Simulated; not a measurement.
# BePt2, HSE06 with spin-orbit coupling: a self-consistent calculation at fixed positions

Program: an electronic-structure code (development build), plane waves with its own PAW datasets. The cell is a known structure type with other elements put in, at an estimated volume. It was generated, and needn't be a real material.

## Input

Lengths are in Å, energies in eV and positions fractional. Keys for the starting density, mixing and convergence are left out.

```yaml
crystal:
  lattice:
    - [0.0, 2.646024, 2.646024]
    - [2.646024, 0.0, 2.646024]
    - [2.646024, 2.646024, 0.0]
  atoms:
    - { symbol: Be, position: [0.0, 0.0, 0.0] }
    - { symbol: Pt, position: [0.25, 0.25, 0.25] }
    - { symbol: Pt, position: [0.75, 0.75, 0.75] }
kpoints:
  mp_grid: { grid: [4, 4, 4], shift: [0, 0, 0] }
magnetization:
  noncollinear: true
  spin_orbit: true
scf:
  occupations: { method: fermi_dirac }
hamiltonian:
  pseudopotentials: { kind: paw_fr }
  xc: hse06
basis:
  ecutwfc: 420
```

## Result

The hybrid ran on the mesh above. Its free energy and density were then corrected to a 6×6×6 mesh, by adding the change that a PBE run showed between the two meshes.

- Free energy: -25168.1851 eV per cell, -8389.3950 eV per atom (its zero depends on the PAW datasets)
- Valence electrons: 38
- k-points at the start of the run: 8
- Spin: spinor wavefunctions, with every site's spin moment under 0.01 μB

Electrons near each atom are the smooth valence density's integral over a sphere (radii in Å: Be 1.31, Pt 1.40). The spheres may overlap, only waves up to 11 Å⁻¹ are summed, and the values aren't ionic charges.

| Atom | Electrons |
|---|---|
| Be 1 | 3.18 |
| Pt 2 | 17.42 |
| Pt 3 | 17.42 |

Long-wave Fourier components of the smooth valence density, as its integral over the cell times exp(-iG·r), in electrons:

| h k l | d, Å | Re | Im |
|---|---|---|---|
| 0 0 1 | 3.055 | 0.63 | 0.00 |
| 0 1 0 | 3.055 | 0.63 | 0.00 |
| 1 0 0 | 3.055 | 0.63 | 0.00 |
| 1 1 1 | 3.055 | 0.63 | 0.00 |
| 0 1 1 | 2.646 | -18.6 | 0.00 |
| 1 0 1 | 2.646 | -18.6 | 0.00 |
| 1 1 0 | 2.646 | -18.6 | 0.00 |
| 0 1 -1 | 1.871 | 11.2 | 0.00 |
| 1 0 -1 | 1.871 | 11.2 | 0.00 |
| 1 1 2 | 1.871 | 11.2 | 0.00 |
| 1 2 1 | 1.871 | 11.2 | 0.00 |
| 1 -1 0 | 1.871 | 11.2 | 0.00 |
| 2 1 1 | 1.871 | 11.2 | 0.00 |
| 0 1 2 | 1.596 | -0.14 | 0.00 |

This state isn't known to be the ground state.
